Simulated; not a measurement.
# Ni3Si4Yb2, PBE: a self-consistent calculation at fixed positions

Program: an electronic-structure code (development build), plane waves with its own PAW datasets. The cell is a crystal's, with a point defect. It was generated, and needn't be a real material.

## Input

Lengths are in Å, energies in eV and positions fractional. Keys for the starting density, mixing and convergence are left out.

```yaml
crystal:
  lattice:
    - [-1.959605, 5.870346, 4.761412]
    - [3.917035, -0.002547, 0.002241]
    - [1.954511, 1.957501, -4.764384]
  atoms:
    - { symbol: Ni, position: [0.379447, 0.265882, 0.88757] }
    - { symbol: Ni, position: [0.886451, 0.284906, 0.369377] }
    - { symbol: Ni, position: [0.637068, 0.743135, 0.14734] }
    - { symbol: Si, position: [0.210495, 0.419008, 0.438445] }
    - { symbol: Si, position: [0.685792, 0.342387, 0.964217] }
    - { symbol: Si, position: [0.299998, 0.595933, 0.083155] }
    - { symbol: Si, position: [0.812664, 0.642303, 0.588709] }
    - { symbol: Yb, position: [0.995189, 0.00579, 0.00376] }
    - { symbol: Yb, position: [0.517193, 0.986681, 0.531287] }
kpoints:
  mp_grid: { grid: [3, 5, 4], shift: [0.0, 0.0, 0.5] }
magnetization:
  spin_polarized: false
scf:
  occupations: { method: fermi_dirac }
  lower_state_search: "off"
hamiltonian:
  pseudopotentials: { kind: paw }
  xc: pbe
basis:
  ecutwfc: 420
```

## Result

- Free energy: -47657.1559 eV per cell, -5295.2395 eV per atom (its zero depends on the PAW datasets)
- Energy extrapolated to zero smearing: -47656.9780 eV per cell
- Valence electrons: 118
- k-points at the start of the run: 30
- Spin: not polarised

Electrons near each atom are the smooth valence density's integral over a sphere (radii in Å: Ni 1.38, Si 1.40, Yb 1.40). The spheres may overlap, only waves up to 11 Å⁻¹ are summed, and the values aren't ionic charges.

| Atom | Electrons |
|---|---|
| Ni 1 | 17.98 |
| Ni 2 | 17.96 |
| Ni 3 | 18.06 |
| Si 4 | 3.60 |
| Si 5 | 4.01 |
| Si 6 | 3.70 |
| Si 7 | 3.58 |
| Yb 8 | 22.09 |
| Yb 9 | 22.15 |

Long-wave Fourier components of the smooth valence density, as its integral over the cell times exp(-iG·r), in electrons:

| h k l | d, Å | Re | Im |
|---|---|---|---|
| 1 0 0 | 7.239 | -10.7 | 15.2 |
| 0 0 1 | 4.935 | 11.5 | -11.0 |
| 1 0 -1 | 4.765 | -6.73 | 2.77 |
| 0 1 0 | 3.624 | 26.0 | -13.4 |
| 1 -1 -1 | 3.622 | 34.8 | -13.3 |
| 1 0 1 | 3.621 | 31.9 | -19.7 |
| 2 0 0 | 3.619 | 31.3 | 12.1 |
| 1 -1 0 | 3.448 | 10.8 | 13.0 |
| 0 1 1 | 3.443 | 11.3 | 9.79 |
| 2 0 -1 | 3.426 | 8.29 | -7.15 |
| 1 1 0 | 3.067 | -11.7 | -9.24 |
| 2 -1 -1 | 3.067 | -10.9 | -6.48 |
| 2 -1 0 | 2.771 | -5.24 | -2.26 |
| 1 1 1 | 2.767 | -4.39 | 3.99 |

This state isn't known to be the ground state.
